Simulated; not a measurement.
# Cl6Sc2Cs2, LDA: a self-consistent calculation at fixed positions

Program: an electronic-structure code (development build), plane waves with its own PAW datasets. The cell is strained, with displaced atoms. It was generated, and needn't be a real material.

## Input

Lengths are in Å, energies in eV and positions fractional. Keys for the starting density, mixing and convergence are left out.

```yaml
crystal:
  lattice:
    - [7.285512, -0.03665, -0.089389]
    - [-3.674496, 6.288941, 0.081916]
    - [-0.073518, 0.035348, 5.96981]
  atoms:
    - { symbol: Cl, position: [0.169705, 0.843768, 0.246015] }
    - { symbol: Cl, position: [0.310691, 0.173988, 0.750838] }
    - { symbol: Cl, position: [0.151049, 0.303745, 0.247217] }
    - { symbol: Cl, position: [0.842598, 0.164604, 0.743904] }
    - { symbol: Cl, position: [0.673676, 0.83769, 0.256946] }
    - { symbol: Cl, position: [0.847559, 0.681851, 0.736704] }
    - { symbol: Sc, position: [0.994974, 0.994203, 0.990912] }
    - { symbol: Sc, position: [0.019048, 0.001995, 0.504165] }
    - { symbol: Cs, position: [0.32178, 0.664662, 0.749004] }
    - { symbol: Cs, position: [0.660416, 0.329343, 0.253194] }
kpoints:
  mp_grid: { grid: [3, 3, 3], shift: [0.5, 0.5, 0.0] }
magnetization:
  spin_polarized: false
scf:
  occupations: { method: fermi_dirac, width: 0.1037 }
  lower_state_search: "off"
hamiltonian:
  pseudopotentials: { kind: paw }
  xc: lda
basis:
  ecutwfc: 420
```

## Result

- Free energy: -21472.4825 eV per cell, -2147.2483 eV per atom (its zero depends on the PAW datasets)
- Energy extrapolated to zero smearing: -21472.4126 eV per cell
- Valence electrons: 82
- k-points at the start of the run: 14
- Spin: not polarised

Electrons near each atom are the smooth valence density's integral over a sphere (radii in Å: Cl 1.28, Sc 1.40, Cs 1.40). The spheres may overlap, only waves up to 11 Å⁻¹ are summed, and the values aren't ionic charges.

| Atom | Electrons |
|---|---|
| Cl 1 | 6.24 |
| Cl 2 | 6.30 |
| Cl 3 | 6.28 |
| Cl 4 | 6.24 |
| Cl 5 | 6.22 |
| Cl 6 | 6.27 |
| Sc 7 | 9.89 |
| Sc 8 | 9.97 |
| Cs 9 | 6.67 |
| Cs 10 | 6.67 |

Long-wave Fourier components of the smooth valence density, as its integral over the cell times exp(-iG·r), in electrons:

| h k l | d, Å | Re | Im |
|---|---|---|---|
| 1 -1 0 | 6.325 | 19.9 | -0.86 |
| 1 0 0 | 6.271 | 20.4 | -1.62 |
| 0 1 0 | 6.270 | 20.0 | -0.49 |
| 0 0 1 | 5.968 | -0.89 | 0.73 |
| 1 -1 -1 | 4.401 | 0.91 | 0.03 |
| 1 0 -1 | 4.357 | -1.20 | -1.72 |
| 0 1 1 | 4.348 | -0.76 | -0.41 |
| 0 1 -1 | 4.298 | 0.85 | 0.49 |
| 1 0 1 | 4.291 | 1.07 | 2.19 |
| 1 -1 1 | 4.283 | -1.10 | 1.63 |
| 2 -1 0 | 3.642 | 14.3 | -1.77 |
| 1 -2 0 | 3.641 | 14.3 | 0.84 |
| 1 1 0 | 3.610 | 14.3 | -0.99 |
| 2 -2 0 | 3.163 | 0.31 | -1.78 |

This state isn't known to be the ground state.
